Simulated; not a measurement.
# Br6Au2Rb2, a composed functional: a self-consistent calculation at fixed positions

Program: an electronic-structure code (development build), plane waves with its own PAW datasets. The cell is a crystal's, with a point defect. It was generated, and needn't be a real material.

## Input

Lengths are in Å, energies in eV and positions fractional. Keys for the starting density, mixing and convergence are left out.

```yaml
crystal:
  lattice:
    - [3.05982, 3.720234, 5.591304]
    - [3.105915, -3.578201, 5.469526]
    - [7.976729, -0.050704, 0.000515]
  atoms:
    - { symbol: Br, position: [0.024816, 0.989223, 0.995311] }
    - { symbol: Au, position: [0.516471, 0.465746, 0.527728] }
    - { symbol: Rb, position: [0.750909, 0.723291, 0.764834] }
    - { symbol: Rb, position: [0.265969, 0.262623, 0.228981] }
    - { symbol: Br, position: [0.293838, 0.792917, 0.197943] }
    - { symbol: Au, position: [0.200585, 0.719449, 0.822576] }
    - { symbol: Br, position: [0.728497, 0.194932, 0.828826] }
    - { symbol: Br, position: [0.769171, 0.281425, 0.18345] }
    - { symbol: Br, position: [0.699001, 0.721477, 0.339746] }
    - { symbol: Br, position: [0.286203, 0.292465, 0.651146] }
kpoints:
  mp_grid: { grid: [3, 3, 3], shift: [0.0, 0.0, 0.0] }
magnetization:
  spin_polarized: false
scf:
  occupations: { method: fermi_dirac }
  lower_state_search: "off"
hamiltonian:
  pseudopotentials: { kind: paw }
  xc: { exchange: r2scan, correlation: pbe }
basis:
  ecutwfc: 500
```

## Result

- Free energy: -49639.1137 eV per cell, -4963.9114 eV per atom (its zero depends on the PAW datasets)
- Energy extrapolated to zero smearing: -49639.1128 eV per cell
- Valence electrons: 98
- k-points at the start of the run: 14
- Spin: not polarised

Electrons near each atom are the smooth valence density's integral over a sphere (radii in Å: Br 1.40, Au 1.40, Rb 1.40). The spheres may overlap, only waves up to 11 Å⁻¹ are summed, and the values aren't ionic charges.

| Atom | Electrons |
|---|---|
| Br 1 | 6.21 |
| Au 2 | 17.95 |
| Rb 3 | 7.46 |
| Rb 4 | 7.46 |
| Br 5 | 6.08 |
| Au 6 | 17.79 |
| Br 7 | 6.12 |
| Br 8 | 6.15 |
| Br 9 | 6.18 |
| Br 10 | 6.31 |

Long-wave Fourier components of the smooth valence density, as its integral over the cell times exp(-iG·r), in electrons:

| h k l | d, Å | Re | Im |
|---|---|---|---|
| 0 0 1 | 6.965 | -1.30 | 12.4 |
| 1 0 0 | 6.184 | -11.5 | -9.29 |
| 0 1 0 | 5.998 | -15.9 | 7.81 |
| 1 1 1 | 5.973 | -10.5 | 11.8 |
| 1 1 0 | 5.528 | 27.3 | 7.25 |
| 0 1 1 | 5.370 | 7.59 | 2.70 |
| 1 0 1 | 5.332 | 28.2 | -3.03 |
| 1 0 -1 | 4.140 | 16.9 | -8.39 |
| 0 1 -1 | 4.012 | 30.8 | 11.6 |
| 1 1 2 | 3.936 | 10.5 | 2.42 |
| 2 1 1 | 3.684 | 29.0 | 1.98 |
| 1 -1 0 | 3.647 | 9.20 | -6.49 |
| 1 2 1 | 3.616 | 9.12 | -0.57 |
| 1 1 -1 | 3.566 | 14.0 | -8.93 |

This state isn't known to be the ground state.
